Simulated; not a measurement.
# Ba2CaTeO6, r2SCAN: a self-consistent calculation at fixed positions

Program: an electronic-structure code (development build), plane waves with its own PAW datasets. The cell is strained, with displaced atoms. It was generated, and needn't be a real material.

## Input

Lengths are in Å, energies in eV and positions fractional. Keys for the starting density, mixing and convergence are left out.

```yaml
crystal:
  lattice:
    - [0.119257, 4.036999, 4.15018]
    - [4.234093, -0.017668, 4.287106]
    - [4.192457, 4.132288, 0.023969]
  atoms:
    - { symbol: Ba, position: [0.246422, 0.250755, 0.251199] }
    - { symbol: Ba, position: [0.746168, 0.772754, 0.735294] }
    - { symbol: Ca, position: [0.004379, 0.017913, 0.984038] }
    - { symbol: Te, position: [0.494701, 0.507686, 0.500048] }
    - { symbol: O, position: [0.712467, 0.282853, 0.275273] }
    - { symbol: O, position: [0.268437, 0.73646, 0.274534] }
    - { symbol: O, position: [0.266013, 0.724525, 0.736899] }
    - { symbol: O, position: [0.718673, 0.271697, 0.734245] }
    - { symbol: O, position: [0.26899, 0.272602, 0.730826] }
    - { symbol: O, position: [0.71814, 0.739621, 0.276783] }
kpoints:
  mp_grid: { grid: [4, 4, 4], shift: [0.0, 0.0, 0.5] }
magnetization:
  spin_polarized: false
scf:
  occupations: { method: methfessel_paxton, width: 0.1948 }
  lower_state_search: "off"
hamiltonian:
  pseudopotentials: { kind: paw }
  xc: r2scan
basis:
  ecutwfc: 500
```

## Result

- Free energy: -24167.1611 eV per cell, -2416.7161 eV per atom (its zero depends on the PAW datasets)
- Energy extrapolated to zero smearing: -24167.1611 eV per cell
- Valence electrons: 82
- k-points at the start of the run: 32
- Spin: not polarised

Electrons near each atom are the smooth valence density's integral over a sphere (radii in Å: Ba 1.40, Ca 1.40, Te 1.40, O 0.95). The spheres may overlap, only waves up to 11 Å⁻¹ are summed, and the values aren't ionic charges.

| Atom | Electrons |
|---|---|
| Ba 1 | 7.37 |
| Ba 2 | 7.37 |
| Ca 3 | 8.80 |
| Te 4 | 15.77 |
| O 5 | 5.82 |
| O 6 | 5.84 |
| O 7 | 5.82 |
| O 8 | 5.83 |
| O 9 | 5.80 |
| O 10 | 5.78 |

Long-wave Fourier components of the smooth valence density, as its integral over the cell times exp(-iG·r), in electrons:

| h k l | d, Å | Re | Im |
|---|---|---|---|
| 0 1 0 | 4.865 | -8.20 | -0.20 |
| 1 1 1 | 4.839 | -9.58 | -0.07 |
| 0 0 1 | 4.804 | -9.59 | 0.86 |
| 1 0 0 | 4.658 | -9.82 | -0.87 |
| 1 1 0 | 4.203 | 18.5 | 0.00 |
| 0 1 1 | 4.151 | 18.6 | -0.90 |
| 1 0 1 | 4.092 | 18.5 | 0.53 |
| 1 2 1 | 3.013 | 13.0 | -1.67 |
| 0 1 -1 | 2.973 | 12.5 | -2.16 |
| 1 1 2 | 2.943 | 12.7 | 0.65 |
| 1 0 -1 | 2.898 | 12.6 | -1.38 |
| 2 1 1 | 2.892 | 12.5 | 0.15 |
| 1 -1 0 | 2.886 | 12.5 | 1.17 |
| 1 2 0 | 2.568 | -3.07 | -0.77 |

This state isn't known to be the ground state.
